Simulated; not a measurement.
# Ba3V2O8, r2SCAN: a self-consistent calculation at fixed positions

Program: an electronic-structure code (development build), plane waves with its own PAW datasets. The cell matches entry 4305862 of the Crystallography Open Database, at 0.998 times its volume per atom.

## Input

Lengths are in Å, energies in eV and positions fractional. Keys for the starting density, mixing and convergence are left out.

```yaml
crystal:
  lattice:
    - [2.89365411, 1.67064666, 7.10286176]
    - [-2.89365411, 1.67064666, 7.10286176]
    - [0.0, -3.34129331, 7.10286176]
  atoms:
    - { symbol: Ba, position: [0.0, 0.0, 0.0] }
    - { symbol: Ba, position: [0.2053, 0.2053, 0.2053] }
    - { symbol: Ba, position: [0.7947, 0.7947, 0.7947] }
    - { symbol: V, position: [0.4076, 0.4076, 0.4076] }
    - { symbol: V, position: [0.5924, 0.5924, 0.5924] }
    - { symbol: O, position: [0.328, 0.328, 0.328] }
    - { symbol: O, position: [0.672, 0.672, 0.672] }
    - { symbol: O, position: [0.7264, 0.2398, 0.7264] }
    - { symbol: O, position: [0.7264, 0.7264, 0.2398] }
    - { symbol: O, position: [0.2398, 0.7264, 0.7264] }
    - { symbol: O, position: [0.2736, 0.7602, 0.2736] }
    - { symbol: O, position: [0.7602, 0.2736, 0.2736] }
    - { symbol: O, position: [0.2736, 0.2736, 0.7602] }
kpoints:
  mp_grid: { grid: [4, 4, 4], shift: [0.0, 0.0, 0.0] }
magnetization:
  spin_polarized: false
scf:
  occupations: { method: fermi_dirac, width: 0.0225 }
  lower_state_search: "off"
hamiltonian:
  pseudopotentials: { kind: paw }
  xc: r2scan
basis:
  ecutwfc: 500
```

## Result

- Free energy: -28296.2110 eV per cell, -2176.6316 eV per atom (its zero depends on the PAW datasets)
- Energy extrapolated to zero smearing: -28296.2110 eV per cell
- Valence electrons: 104
- k-points at the start of the run: 13
- Spin: not polarised

Electrons near each atom are the smooth valence density's integral over a sphere (radii in Å: Ba 1.40, V 1.40, O 0.95). The spheres may overlap, only waves up to 11 Å⁻¹ are summed, and the values aren't ionic charges.

| Atom | Electrons |
|---|---|
| Ba 1 | 7.33 |
| Ba 2 | 7.36 |
| Ba 3 | 7.36 |
| V 4 | 14.70 |
| V 5 | 14.70 |
| O 6 | 5.72 |
| O 7 | 5.72 |
| O 8 | 5.73 |
| O 9 | 5.73 |
| O 10 | 5.73 |
| O 11 | 5.73 |
| O 12 | 5.73 |
| O 13 | 5.73 |

Long-wave Fourier components of the smooth valence density, as its integral over the cell times exp(-iG·r), in electrons:

| h k l | d, Å | Re | Im |
|---|---|---|---|
| 1 1 1 | 7.103 | -0.71 | 0.00 |
| 0 0 1 | 4.879 | -15.5 | 0.00 |
| 0 1 0 | 4.879 | -15.5 | 0.00 |
| 1 0 0 | 4.879 | -15.5 | 0.00 |
| 1 1 0 | 4.535 | 8.84 | 0.00 |
| 0 1 1 | 4.535 | 8.84 | 0.00 |
| 1 0 1 | 4.535 | 8.84 | 0.00 |
| 1 1 2 | 3.650 | -16.1 | 0.00 |
| 1 2 1 | 3.650 | -16.1 | 0.00 |
| 2 1 1 | 3.650 | -16.1 | 0.00 |
| 2 2 2 | 3.551 | -24.2 | 0.00 |
| 1 2 2 | 3.247 | 17.8 | 0.00 |
| 2 1 2 | 3.247 | 17.8 | 0.00 |
| 2 2 1 | 3.247 | 17.8 | 0.00 |

This state isn't known to be the ground state.
